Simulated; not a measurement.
# FSc, a composed functional: a self-consistent calculation at fixed positions

Program: an electronic-structure code (development build), plane waves with its own PAW datasets. The system is an isolated atom, molecule or cluster in a periodic box.

## Input

Lengths are in Å, energies in eV and positions fractional. Keys for the starting density, mixing and convergence are left out.

```yaml
crystal:
  lattice:
    - [12.290827, 0.0, 0.0]
    - [0.0, 12.245571, 0.0]
    - [0.0, 0.0, 11.578526]
  atoms:
    - { symbol: F, position: [0.068796, 0.653994, 0.264614] }
    - { symbol: Sc, position: [0.974467, 0.465622, 0.247285] }
kpoints:
  mp_grid: { grid: [1, 1, 1], shift: [0.0, 0.0, 0.0] }
magnetization:
  spin_polarized: false
scf:
  occupations: { method: fermi_dirac }
  lower_state_search: "off"
hamiltonian:
  pseudopotentials: { kind: paw }
  xc: { exchange: { rpw86: 0.39, b88: 0.61 }, correlation: pbe }
basis:
  ecutwfc: 420
```

## Result

- Free energy: -2955.1171 eV per cell, -1477.5585 eV per atom (its zero depends on the PAW datasets)
- Energy extrapolated to zero smearing: -2954.9747 eV per cell
- Valence electrons: 18
- k-points at the start of the run: 1
- Spin: not polarised

Electrons near each atom are the smooth valence density's integral over a sphere (radii in Å: F 0.96, Sc 1.40). The spheres may overlap, only waves up to 11 Å⁻¹ are summed, and the values aren't ionic charges.

| Atom | Electrons |
|---|---|
| F 1 | 6.55 |
| Sc 2 | 9.10 |

Long-wave Fourier components of the smooth valence density, as its integral over the cell times exp(-iG·r), in electrons:

| h k l | d, Å | Re | Im |
|---|---|---|---|
| 1 0 0 | 12.291 | 16.6 | -1.48 |
| 0 1 0 | 12.246 | -14.0 | 3.91 |
| 0 0 1 | 11.579 | -0.50 | -17.3 |
| 1 1 0 | 8.675 | -10.2 | 3.55 |
| 1 -1 0 | 8.675 | -15.8 | -3.16 |
| 1 0 1 | 8.428 | -1.92 | -15.6 |
| 1 0 -1 | 8.428 | 1.04 | 16.2 |
| 0 1 1 | 8.413 | 4.08 | 12.8 |
| 0 1 -1 | 8.413 | -3.65 | -14.0 |
| 1 1 1 | 6.942 | 3.50 | 9.10 |
| 1 1 -1 | 6.942 | -3.58 | -10.5 |
| 1 -1 1 | 6.942 | -2.69 | 15.6 |
| 1 -1 -1 | 6.942 | 3.49 | -14.9 |
| 2 0 0 | 6.145 | 13.0 | -2.49 |

This state isn't known to be the ground state.
